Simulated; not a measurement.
# P6Mg2Si2, ωPBEh: a self-consistent calculation at fixed positions

Program: an electronic-structure code (development build), plane waves with its own PAW datasets. The cell is a known structure type with other elements put in, at an estimated volume. It was generated, and needn't be a real material.

## Input

Lengths are in Å, energies in eV and positions fractional. Keys for the starting density, mixing and convergence are left out.

```yaml
crystal:
  lattice:
    - [2.762202, 4.784268, 0.0]
    - [-2.762202, 4.784268, 0.0]
    - [0.0, -3.189512, 5.22299]
  atoms:
    - { symbol: P, position: [0.5621, 0.9537, 0.7248] }
    - { symbol: P, position: [0.209, 0.5621, 0.7248] }
    - { symbol: P, position: [0.9537, 0.209, 0.7248] }
    - { symbol: P, position: [0.4379, 0.0463, 0.2752] }
    - { symbol: P, position: [0.791, 0.4379, 0.2752] }
    - { symbol: P, position: [0.0463, 0.791, 0.2752] }
    - { symbol: Mg, position: [0.3586, 0.3586, 0.0758] }
    - { symbol: Mg, position: [0.6414, 0.6414, 0.9242] }
    - { symbol: Si, position: [0.157, 0.157, 0.471] }
    - { symbol: Si, position: [0.843, 0.843, 0.529] }
kpoints:
  mp_grid: { grid: [2, 2, 2], shift: [0, 0, 0] }
magnetization:
  spin_polarized: false
scf:
  occupations: { method: gaussian, width: 0.2377 }
hamiltonian:
  pseudopotentials: { kind: paw }
  xc: wpbeh
basis:
  ecutwfc: 420
```

## Result

The hybrid ran on the mesh above. Its free energy and density were then corrected to a 4×4×4 mesh, by adding the change that a PBE run showed between the two meshes.

- Free energy: -9654.2629 eV per cell, -965.4263 eV per atom (its zero depends on the PAW datasets)
- Valence electrons: 58
- k-points at the start of the run: 4
- Spin: not polarised

Electrons near each atom are the smooth valence density's integral over a sphere (radii in Å: P 1.39, Mg 1.40, Si 1.40). The spheres may overlap, only waves up to 11 Å⁻¹ are summed, and the values aren't ionic charges.

| Atom | Electrons |
|---|---|
| P 1 | 5.04 |
| P 2 | 5.04 |
| P 3 | 5.04 |
| P 4 | 5.04 |
| P 5 | 5.04 |
| P 6 | 5.04 |
| Mg 7 | 9.78 |
| Mg 8 | 9.78 |
| Si 9 | 5.26 |
| Si 10 | 5.26 |

Long-wave Fourier components of the smooth valence density, as its integral over the cell times exp(-iG·r), in electrons:

| h k l | d, Å | Re | Im |
|---|---|---|---|
| 0 0 1 | 5.223 | 6.77 | 0.00 |
| 0 1 0 | 4.576 | -6.13 | 0.00 |
| 1 0 0 | 4.576 | -6.13 | 0.00 |
| 1 1 -1 | 4.576 | -6.13 | 0.00 |
| 0 1 -1 | 4.083 | -6.85 | 0.00 |
| 1 0 -1 | 4.083 | -6.85 | 0.00 |
| 1 1 0 | 4.083 | -6.85 | 0.00 |
| 0 1 1 | 3.031 | -13.9 | 0.00 |
| 1 0 1 | 3.031 | -13.9 | 0.00 |
| 1 1 -2 | 3.031 | -13.9 | 0.00 |
| 1 2 -1 | 2.762 | 11.3 | 0.00 |
| 1 -1 0 | 2.762 | 11.3 | 0.00 |
| 2 1 -1 | 2.762 | 11.3 | 0.00 |
| 0 1 -2 | 2.622 | 3.46 | 0.00 |

This state isn't known to be the ground state.
